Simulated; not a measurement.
# CePd3Ga, r2SCAN: a self-consistent calculation at fixed positions

Program: an electronic-structure code (development build), plane waves with its own PAW datasets. The cell is a known structure type with other elements put in, at an estimated volume. It was generated, and needn't be a real material.

## Input

Lengths are in Å, energies in eV and positions fractional. Keys for the starting density, mixing and convergence are left out.

```yaml
crystal:
  lattice:
    - [4.35984, 0.0, 0.0]
    - [0.0, 4.35984, 0.0]
    - [0.0, 0.0, 4.35984]
  atoms:
    - { symbol: Ce, position: [0.0, 0.0, 0.0] }
    - { symbol: Pd, position: [0.0, 0.5, 0.5] }
    - { symbol: Pd, position: [0.5, 0.0, 0.5] }
    - { symbol: Pd, position: [0.5, 0.5, 0.0] }
    - { symbol: Ga, position: [0.5, 0.5, 0.5] }
kpoints:
  mp_grid: { grid: [4, 4, 4], shift: [0.0, 0.0, 0.0] }
magnetization:
  spin_polarized: false
scf:
  occupations: { method: gaussian, width: 0.0121 }
  lower_state_search: standard
hamiltonian:
  pseudopotentials: { kind: paw }
  xc: r2scan
basis:
  ecutwfc: 500
```

## Result

- Free energy: -31337.3095 eV per cell, -6267.4619 eV per atom (its zero depends on the PAW datasets)
- Energy extrapolated to zero smearing: -31337.3090 eV per cell
- Valence electrons: 79
- k-points at the start of the run: 10
- Spin: not polarised

Electrons near each atom are the smooth valence density's integral over a sphere (radii in Å: Ce 1.40, Pd 1.40, Ga 1.40). The spheres may overlap, only waves up to 11 Å⁻¹ are summed, and the values aren't ionic charges.

| Atom | Electrons |
|---|---|
| Ce 1 | 9.34 |
| Pd 2 | 17.81 |
| Pd 3 | 17.81 |
| Pd 4 | 17.81 |
| Ga 5 | 14.05 |

Long-wave Fourier components of the smooth valence density, as its integral over the cell times exp(-iG·r), in electrons:

| h k l | d, Å | Re | Im |
|---|---|---|---|
| 0 0 1 | 4.360 | -18.0 | 0.00 |
| 0 1 0 | 4.360 | -18.0 | 0.00 |
| 1 0 0 | 4.360 | -18.0 | 0.00 |
| 0 1 1 | 3.083 | 1.99 | 0.00 |
| 0 1 -1 | 3.083 | 1.99 | 0.00 |
| 1 0 1 | 3.083 | 1.99 | 0.00 |
| 1 0 -1 | 3.083 | 1.99 | 0.00 |
| 1 1 0 | 3.083 | 1.99 | 0.00 |
| 1 -1 0 | 3.083 | 1.99 | 0.00 |
| 1 1 1 | 2.517 | 24.8 | 0.00 |
| 1 1 -1 | 2.517 | 24.8 | 0.00 |
| 1 -1 1 | 2.517 | 24.8 | 0.00 |
| 1 -1 -1 | 2.517 | 24.8 | 0.00 |
| 0 0 2 | 2.180 | 34.6 | 0.00 |

This state isn't known to be the ground state.
